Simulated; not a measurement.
# Bi2Ba6, a composed functional: a self-consistent calculation at fixed positions

Program: an electronic-structure code (development build), plane waves with its own PAW datasets. The cell is a known structure type with other elements put in, at an estimated volume. It was generated, and needn't be a real material.

## Input

Lengths are in Å, energies in eV and positions fractional. Keys for the starting density, mixing and convergence are left out.

```yaml
crystal:
  lattice:
    - [3.084818, 5.343057, 0.0]
    - [-3.084818, 5.343057, 0.0]
    - [0.0, 0.0, 10.918199]
  atoms:
    - { symbol: Bi, position: [0.3333, 0.3334, 0.25] }
    - { symbol: Bi, position: [0.6666, 0.6667, 0.75] }
    - { symbol: Ba, position: [0.0, 0.0, 0.25] }
    - { symbol: Ba, position: [0.0, 0.0, 0.75] }
    - { symbol: Ba, position: [0.3333, 0.3334, 0.583] }
    - { symbol: Ba, position: [0.6666, 0.6667, 0.083] }
    - { symbol: Ba, position: [0.3333, 0.3334, 0.917] }
    - { symbol: Ba, position: [0.6667, 0.6667, 0.417] }
kpoints:
  mp_grid: { grid: [4, 4, 2], shift: [0.0, 0.0, 0.0] }
magnetization:
  spin_polarized: false
scf:
  occupations: { method: fermi_dirac }
  lower_state_search: "off"
hamiltonian:
  pseudopotentials: { kind: paw }
  xc: { exchange: slater, correlation: lyp }
basis:
  ecutwfc: 420
```

## Result

- Free energy: -58210.2297 eV per cell, -7276.2787 eV per atom (its zero depends on the PAW datasets)
- Energy extrapolated to zero smearing: -58210.0090 eV per cell
- Valence electrons: 90
- k-points at the start of the run: 20
- Spin: not polarised

Electrons near each atom are the smooth valence density's integral over a sphere (radii in Å: Bi 1.40, Ba 1.40). The spheres may overlap, only waves up to 11 Å⁻¹ are summed, and the values aren't ionic charges.

| Atom | Electrons |
|---|---|
| Bi 1 | 12.90 |
| Bi 2 | 12.90 |
| Ba 3 | 7.36 |
| Ba 4 | 7.36 |
| Ba 5 | 7.36 |
| Ba 6 | 7.36 |
| Ba 7 | 7.36 |
| Ba 8 | 7.36 |

Long-wave Fourier components of the smooth valence density, as its integral over the cell times exp(-iG·r), in electrons:

| h k l | d, Å | Re | Im |
|---|---|---|---|
| 0 0 2 | 5.459 | -24.2 | 0.00 |
| 0 1 0 | 5.343 | -12.0 | 0.01 |
| 1 0 0 | 5.343 | -12.0 | -0.01 |
| 1 1 0 | 5.343 | -11.9 | 0.00 |
| 0 1 1 | 4.799 | -9.29 | 0.00 |
| 0 1 -1 | 4.799 | 9.29 | 0.00 |
| 1 0 1 | 4.799 | -9.30 | -0.01 |
| 1 0 -1 | 4.799 | 9.29 | 0.00 |
| 1 1 1 | 4.799 | 9.30 | 0.00 |
| 1 1 -1 | 4.799 | -9.29 | 0.00 |
| 0 1 2 | 3.818 | -4.56 | 0.00 |
| 0 1 -2 | 3.818 | -4.56 | 0.00 |
| 1 0 2 | 3.818 | -4.56 | 0.00 |
| 1 0 -2 | 3.818 | -4.56 | 0.00 |

This state isn't known to be the ground state.
